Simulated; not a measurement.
# Ru4V4, a composed functional: a self-consistent calculation at fixed positions

Program: an electronic-structure code (development build), plane waves with its own PAW datasets. The cell is a crystal's, with a point defect. It was generated, and needn't be a real material.

## Input

Lengths are in Å, energies in eV and positions fractional. Keys for the starting density, mixing and convergence are left out.

```yaml
crystal:
  lattice:
    - [2.963746, 3.067006, -3.189527]
    - [-2.945721, 2.965238, 3.109307]
    - [3.024258, -0.03286, 3.216016]
  atoms:
    - { symbol: Ru, position: [0.009198, 0.996599, 0.989744] }
    - { symbol: Ru, position: [0.488049, 0.485215, 0.004504] }
    - { symbol: V, position: [0.756358, 0.244734, 0.501685] }
    - { symbol: Ru, position: [0.243676, 0.739418, 0.492052] }
    - { symbol: Ru, position: [0.254913, 0.25799, 0.513501] }
    - { symbol: V, position: [0.742631, 0.750259, 0.497341] }
    - { symbol: V, position: [0.483617, 0.989769, 0.008357] }
    - { symbol: V, position: [0.017983, 0.506756, 0.999614] }
kpoints:
  mp_grid: { grid: [4, 4, 4], shift: [0.5, 0.0, 0.0] }
magnetization:
  spin_polarized: false
scf:
  occupations: { method: fermi_dirac }
  lower_state_search: "off"
hamiltonian:
  pseudopotentials: { kind: paw }
  xc: { exchange: r2scan, correlation: pbe }
basis:
  ecutwfc: 500
```

## Result

- Free energy: -35227.5625 eV per cell, -4403.4453 eV per atom (its zero depends on the PAW datasets)
- Energy extrapolated to zero smearing: -35227.3923 eV per cell
- Valence electrons: 116
- k-points at the start of the run: 32
- Spin: not polarised

Electrons near each atom are the smooth valence density's integral over a sphere (radii in Å: Ru 1.40, V 1.40). The spheres may overlap, only waves up to 11 Å⁻¹ are summed, and the values aren't ionic charges.

| Atom | Electrons |
|---|---|
| Ru 1 | 15.26 |
| Ru 2 | 15.29 |
| V 3 | 12.27 |
| Ru 4 | 15.31 |
| Ru 5 | 15.34 |
| V 6 | 12.28 |
| V 7 | 12.33 |
| V 8 | 12.37 |

Long-wave Fourier components of the smooth valence density, as its integral over the cell times exp(-iG·r), in electrons:

| h k l | d, Å | Re | Im |
|---|---|---|---|
| 1 0 0 | 4.994 | 0.06 | -8.70 |
| 0 1 0 | 4.889 | -1.10 | 0.18 |
| 0 0 1 | 4.406 | -0.01 | 0.30 |
| 1 -1 0 | 4.309 | 4.22 | 0.94 |
| 1 0 -1 | 3.385 | -0.43 | -1.59 |
| 0 1 1 | 3.313 | 2.56 | 0.68 |
| 0 1 -1 | 3.234 | -0.72 | -0.27 |
| 1 0 1 | 3.229 | 0.34 | 1.15 |
| 1 -1 -1 | 3.181 | 3.00 | -4.21 |
| 1 1 0 | 3.015 | 2.78 | 2.58 |
| 1 -1 1 | 2.989 | 2.70 | -0.28 |
| 2 -1 0 | 2.617 | -1.77 | 0.79 |
| 1 -2 0 | 2.571 | -0.21 | 1.88 |
| 1 1 -1 | 2.504 | 1.78 | 0.08 |

This state isn't known to be the ground state.
